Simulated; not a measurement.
# TmTe, RPBE: a self-consistent calculation at fixed positions

Program: an electronic-structure code (development build), plane waves with its own PAW datasets. The cell is a known structure type with other elements put in, then strained and with its atoms displaced. It was generated, and needn't be a real material.

## Input

Lengths are in Å, energies in eV and positions fractional. Keys for the starting density, mixing and convergence are left out.

```yaml
crystal:
  lattice:
    - [-0.114506, 3.003514, 2.9228]
    - [2.771219, 0.031434, 2.77686]
    - [2.848391, 2.934746, -0.045738]
  atoms:
    - { symbol: Tm, position: [0.541633, 0.446747, 0.543738] }
    - { symbol: Te, position: [0.982393, 0.013909, 0.005074] }
kpoints:
  mp_grid: { grid: [5, 6, 5], shift: [0.5, 0.0, 0.0] }
magnetization:
  spin_polarized: false
scf:
  occupations: { method: fermi_dirac }
  lower_state_search: "off"
hamiltonian:
  pseudopotentials: { kind: paw }
  xc: rpbe
basis:
  ecutwfc: 420
```

## Result

- Free energy: -19914.0942 eV per cell, -9957.0471 eV per atom (its zero depends on the PAW datasets)
- Energy extrapolated to zero smearing: -19913.9292 eV per cell
- Valence electrons: 39
- k-points at the start of the run: 76
- Spin: not polarised

Electrons near each atom are the smooth valence density's integral over a sphere (radii in Å: Tm 1.40, Te 1.40). The spheres may overlap, only waves up to 11 Å⁻¹ are summed, and the values aren't ionic charges.

| Atom | Electrons |
|---|---|
| Tm 1 | 21.13 |
| Te 2 | 14.47 |

Long-wave Fourier components of the smooth valence density, as the integral over the cell of the density times exp(-iG·r), in electrons:

| h k l | d, Å | Re | Im |
|---|---|---|---|
| 1 0 0 | 3.473 | -5.92 | 5.62 |
| 0 0 1 | 3.366 | -5.81 | 4.25 |
| 1 1 1 | 3.291 | -6.09 | 3.26 |
| 0 1 0 | 3.244 | -5.54 | -6.33 |
| 1 0 1 | 2.952 | 22.7 | -7.27 |
| 1 1 0 | 2.867 | 24.4 | 1.33 |
| 0 1 1 | 2.862 | 24.3 | -0.16 |
| 1 0 -1 | 2.096 | 18.5 | 1.06 |
| 2 1 1 | 2.092 | 17.2 | -4.79 |
| 1 -1 0 | 2.066 | 16.0 | -5.53 |
| 1 1 2 | 2.043 | 16.7 | -5.71 |
| 0 1 -1 | 2.023 | 15.7 | 6.41 |
| 1 2 1 | 1.961 | 17.1 | 0.96 |
| 2 0 1 | 1.804 | -2.31 | 8.47 |

This state isn't known to be the ground state. Spin polarisation was switched off, and a magnetic state may lie much lower.
